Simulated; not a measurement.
# S6P2Tl2, r2SCAN: a self-consistent calculation at fixed positions

Program: an electronic-structure code (development build), plane waves with its own PAW datasets. The cell is a known structure type with other elements put in, at an estimated volume. It was generated, and needn't be a real material.

## Input

Lengths are in Å, energies in eV and positions fractional. Keys for the starting density, mixing and convergence are left out.

```yaml
crystal:
  lattice:
    - [6.253724, 0.0, 0.0]
    - [-3.051051, 5.470408, 0.0]
    - [-1.927631, -1.95798, 6.577113]
  atoms:
    - { symbol: S, position: [0.0761, 0.3345, 0.1901] }
    - { symbol: S, position: [0.9239, 0.6655, 0.8099] }
    - { symbol: S, position: [0.2883, 0.2543, 0.7368] }
    - { symbol: S, position: [0.7117, 0.7457, 0.2632] }
    - { symbol: S, position: [0.5024, 0.1401, 0.2804] }
    - { symbol: S, position: [0.4976, 0.8599, 0.7196] }
    - { symbol: P, position: [0.4546, 0.4375, 0.3312] }
    - { symbol: P, position: [0.5454, 0.5625, 0.6688] }
    - { symbol: Tl, position: [0.8822, 0.2511, 0.661] }
    - { symbol: Tl, position: [0.1178, 0.7489, 0.339] }
kpoints:
  mp_grid: { grid: [4, 4, 3], shift: [0.0, 0.5, 0.5] }
magnetization:
  spin_polarized: false
scf:
  occupations: { method: fermi_dirac }
  lower_state_search: "off"
hamiltonian:
  pseudopotentials: { kind: paw }
  xc: r2scan
basis:
  ecutwfc: 500
```

## Result

- Free energy: -29871.7849 eV per cell, -2987.1785 eV per atom (its zero depends on the PAW datasets)
- Energy extrapolated to zero smearing: -29871.7106 eV per cell
- Valence electrons: 72
- k-points at the start of the run: 24
- Spin: not polarised

Electrons near each atom are the smooth valence density's integral over a sphere (radii in Å: S 1.32, P 1.39, Tl 1.40). The spheres may overlap, only waves up to 11 Å⁻¹ are summed, and the values aren't ionic charges.

| Atom | Electrons |
|---|---|
| S 1 | 5.45 |
| S 2 | 5.45 |
| S 3 | 5.49 |
| S 4 | 5.49 |
| S 5 | 5.45 |
| S 6 | 5.45 |
| P 7 | 5.48 |
| P 8 | 5.48 |
| Tl 9 | 11.38 |
| Tl 10 | 11.38 |

Long-wave Fourier components of the smooth valence density, as the integral over the cell of the density times exp(-iG·r), in electrons:

| h k l | d, Å | Re | Im |
|---|---|---|---|
| 0 0 1 | 6.577 | -14.6 | 0.00 |
| 1 -1 0 | 5.369 | -4.48 | 0.00 |
| 0 1 0 | 5.243 | -5.53 | 0.00 |
| 1 0 0 | 5.069 | 5.30 | 0.00 |
| 1 0 -1 | 5.019 | 8.11 | 0.00 |
| 0 1 -1 | 4.825 | -9.34 | 0.00 |
| 1 -1 -1 | 4.384 | 13.0 | 0.00 |
| 1 -1 1 | 3.966 | -4.43 | 0.00 |
| 0 1 1 | 3.626 | 8.54 | 0.00 |
| 1 0 1 | 3.443 | -7.38 | 0.00 |
| 1 0 -2 | 3.396 | -7.19 | 0.00 |
| 0 0 2 | 3.289 | -24.2 | 0.00 |
| 0 1 -2 | 3.232 | 15.7 | 0.00 |
| 1 1 -1 | 3.160 | -18.5 | 0.00 |

This state isn't known to be the ground state.
